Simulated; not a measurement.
# Si2LuPt2, r2SCAN: a self-consistent calculation at fixed positions

Program: an electronic-structure code (development build), plane waves with its own PAW datasets. The cell is a slab in vacuum. It was generated, and needn't be a real material.

## Input

Lengths are in Å, energies in eV and positions fractional. Keys for the starting density, mixing and convergence are left out.

```yaml
crystal:
  lattice:
    - [4.117749, 0.0, 0.0]
    - [0.005224, -4.12254, 0.0]
    - [0.0, 0.0, 20.86998244]
  atoms:
    - { symbol: Si, position: [0.815446, 0.828468, 0.59271648] }
    - { symbol: Si, position: [0.780469, 0.821505, 0.46840581] }
    - { symbol: Lu, position: [0.31932, 0.278507, 0.52636401] }
    - { symbol: Pt, position: [0.252952, 0.894496, 0.40728352] }
    - { symbol: Pt, position: [0.82362, 0.226855, 0.41596122] }
kpoints:
  mp_grid: { grid: [5, 5, 1], shift: [0.5, 0.0, 0.0] }
magnetization:
  spin_polarized: false
scf:
  occupations: { method: gaussian, width: 0.0167 }
  lower_state_search: "off"
hamiltonian:
  pseudopotentials: { kind: paw }
  xc: r2scan
efield:
  axis: 3
  dipole_correction: true
basis:
  ecutwfc: 500
```

## Result

- Free energy: -41093.2730 eV per cell, -8218.6546 eV per atom (its zero depends on the PAW datasets)
- Energy extrapolated to zero smearing: -41093.2726 eV per cell
- Valence electrons: 69
- k-points at the start of the run: 13
- Spin: not polarised

Electrons near each atom are the smooth valence density's integral over a sphere (radii in Å: Si 1.40, Lu 1.40, Pt 1.40). The spheres may overlap, only waves up to 11 Å⁻¹ are summed, and the values aren't ionic charges.

| Atom | Electrons |
|---|---|
| Si 1 | 2.92 |
| Si 2 | 4.45 |
| Lu 3 | 22.69 |
| Pt 4 | 17.33 |
| Pt 5 | 17.56 |

Long-wave Fourier components of the smooth valence density, as its integral over the cell times exp(-iG·r), in electrons:

| h k l | d, Å | Re | Im |
|---|---|---|---|
| 0 0 1 | 20.870 | -61.7 | -13.3 |
| 0 0 2 | 10.435 | 42.7 | 21.0 |
| 0 0 3 | 6.957 | -19.1 | -20.0 |
| 0 0 4 | 5.218 | -1.09 | 10.6 |
| 0 0 5 | 4.174 | 12.7 | 3.68 |
| 0 1 0 | 4.122 | 11.1 | -21.0 |
| 1 0 0 | 4.118 | -1.38 | -15.6 |
| 0 1 1 | 4.044 | -8.43 | 13.5 |
| 0 1 -1 | 4.044 | -9.24 | 27.6 |
| 1 0 1 | 4.040 | 3.16 | 11.2 |
| 1 0 -1 | 4.040 | 1.22 | 19.0 |
| 0 1 2 | 3.834 | 1.53 | -7.24 |
| 0 1 -2 | 3.834 | 4.36 | -30.8 |
| 1 0 2 | 3.830 | -7.24 | -6.68 |

This state isn't known to be the ground state.
